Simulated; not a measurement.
# NaBa2ReO6, a composed functional: a self-consistent calculation at fixed positions

Program: an electronic-structure code (development build), plane waves with its own PAW datasets. The cell is strained, with displaced atoms. It was generated, and needn't be a real material.

## Input

Lengths are in Å, energies in eV and positions fractional. Keys for the starting density, mixing and convergence are left out.

```yaml
crystal:
  lattice:
    - [-0.002445, 4.142668, 4.064946]
    - [4.007455, 0.03157, 4.030931]
    - [4.076323, 4.177521, -0.037298]
  atoms:
    - { symbol: Na, position: [0.49725, 0.472641, 0.500602] }
    - { symbol: Ba, position: [0.25543, 0.235879, 0.254851] }
    - { symbol: Ba, position: [0.734342, 0.771149, 0.735606] }
    - { symbol: Re, position: [0.02295, 0.018532, 0.94396] }
    - { symbol: O, position: [0.789491, 0.232715, 0.202579] }
    - { symbol: O, position: [0.235356, 0.77534, 0.225745] }
    - { symbol: O, position: [0.230468, 0.773885, 0.771995] }
    - { symbol: O, position: [0.768237, 0.233173, 0.7816] }
    - { symbol: O, position: [0.218006, 0.231816, 0.782154] }
    - { symbol: O, position: [0.797465, 0.781348, 0.218466] }
kpoints:
  mp_grid: { grid: [4, 4, 4], shift: [0.0, 0.5, 0.5] }
magnetization:
  spin_polarized: false
scf:
  occupations: { method: methfessel_paxton, width: 0.0658 }
  lower_state_search: "off"
hamiltonian:
  pseudopotentials: { kind: paw }
  xc:
    exchange: { pbe: { weight: 1.0, kappa: 0.638, mu: 0.2067 } }
    correlation: pbesol
basis:
  ecutwfc: 420
```

## Result

- Free energy: -27638.9018 eV per cell, -2763.8902 eV per atom (its zero depends on the PAW datasets)
- Energy extrapolated to zero smearing: -27638.9018 eV per cell
- Valence electrons: 80
- k-points at the start of the run: 32
- Spin: not polarised

Electrons near each atom are the smooth valence density's integral over a sphere (radii in Å: Na 1.40, Ba 1.40, Re 1.40, O 0.95). The spheres may overlap, only waves up to 11 Å⁻¹ are summed, and the values aren't ionic charges.

| Atom | Electrons |
|---|---|
| Na 1 | 8.72 |
| Ba 2 | 7.39 |
| Ba 3 | 7.39 |
| Re 4 | 16.19 |
| O 5 | 5.74 |
| O 6 | 5.67 |
| O 7 | 5.90 |
| O 8 | 5.85 |
| O 9 | 5.94 |
| O 10 | 5.72 |

Long-wave Fourier components of the smooth valence density, as its integral over the cell times exp(-iG·r), in electrons:

| h k l | d, Å | Re | Im |
|---|---|---|---|
| 0 0 1 | 4.770 | 8.42 | 3.58 |
| 1 0 0 | 4.717 | 8.24 | -1.91 |
| 1 1 1 | 4.712 | 9.18 | -0.86 |
| 0 1 0 | 4.663 | 9.20 | -2.64 |
| 1 0 1 | 4.144 | 17.7 | 1.56 |
| 1 1 0 | 4.066 | 17.9 | -1.76 |
| 0 1 1 | 4.042 | 17.7 | 1.99 |
| 1 1 2 | 2.917 | 12.1 | 4.21 |
| 0 1 -1 | 2.903 | 11.7 | -3.19 |
| 2 1 1 | 2.901 | 12.9 | 2.56 |
| 1 0 -1 | 2.892 | 12.5 | -1.85 |
| 1 -1 0 | 2.870 | 12.1 | -0.72 |
| 1 2 1 | 2.842 | 12.1 | 2.73 |
| 1 0 2 | 2.505 | -0.15 | 3.87 |

This state isn't known to be the ground state.
